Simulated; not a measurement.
# Na2Sb2Au2, a composed functional: a self-consistent calculation at fixed positions

Program: an electronic-structure code (development build), plane waves with its own PAW datasets. The cell is a known structure type with other elements put in, at an estimated volume. It was generated, and needn't be a real material.

## Input

Lengths are in Å, energies in eV and positions fractional. Keys for the starting density, mixing and convergence are left out.

```yaml
crystal:
  lattice:
    - [-2.327432, 3.809578, 3.963793]
    - [4.654864, 0.0, 0.0]
    - [2.327432, 3.809578, -3.963793]
  atoms:
    - { symbol: Na, position: [0.5913, 0.5913, 0.4087] }
    - { symbol: Na, position: [0.2201, 0.7201, 0.7799] }
    - { symbol: Sb, position: [0.64643, 0.32323, 0.99997] }
    - { symbol: Sb, position: [3.0e-05, 0.32323, 0.35357] }
    - { symbol: Au, position: [0.2028, 0.0, 0.2028] }
    - { symbol: Au, position: [0.7972, 0.0, 0.7972] }
kpoints:
  mp_grid: { grid: [4, 5, 4], shift: [0.0, 0.0, 0.0] }
magnetization:
  spin_polarized: false
scf:
  occupations: { method: fermi_dirac }
  lower_state_search: "off"
hamiltonian:
  pseudopotentials: { kind: paw }
  xc: { exchange: { slater: 0.12, rpbe: 0.88 }, correlation: lda }
basis:
  ecutwfc: 420
```

## Result

- Free energy: -42464.8190 eV per cell, -7077.4698 eV per atom (its zero depends on the PAW datasets)
- Energy extrapolated to zero smearing: -42464.7822 eV per cell
- Valence electrons: 86
- k-points at the start of the run: 27
- Spin: not polarised

Electrons near each atom are the smooth valence density's integral over a sphere (radii in Å: Na 1.40, Sb 1.40, Au 1.40). The spheres may overlap, only waves up to 11 Å⁻¹ are summed, and the values aren't ionic charges.

| Atom | Electrons |
|---|---|
| Na 1 | 8.25 |
| Na 2 | 8.23 |
| Sb 3 | 13.30 |
| Sb 4 | 13.30 |
| Au 5 | 17.94 |
| Au 6 | 17.94 |

Long-wave Fourier components of the smooth valence density, as its integral over the cell times exp(-iG·r), in electrons:

| h k l | d, Å | Re | Im |
|---|---|---|---|
| 0 0 1 | 5.493 | 9.30 | -6.48 |
| 1 0 0 | 5.493 | 9.30 | 6.48 |
| 0 1 0 | 4.014 | 11.6 | -8.29 |
| 1 -1 -1 | 4.014 | 11.6 | -8.29 |
| 0 1 1 | 3.972 | -1.28 | 0.00 |
| 1 -1 0 | 3.972 | -1.28 | 0.00 |
| 1 0 -1 | 3.964 | 11.7 | 7.78 |
| 1 0 1 | 3.810 | -21.7 | 0.00 |
| 0 1 -1 | 2.806 | 19.6 | -9.43 |
| 1 1 0 | 2.806 | 19.6 | -9.43 |
| 1 -1 -2 | 2.806 | 19.6 | -9.43 |
| 2 -1 -1 | 2.806 | 19.6 | -9.43 |
| 2 -1 0 | 2.763 | -20.1 | 18.7 |
| 0 1 2 | 2.763 | -20.1 | -18.7 |

This state isn't known to be the ground state.
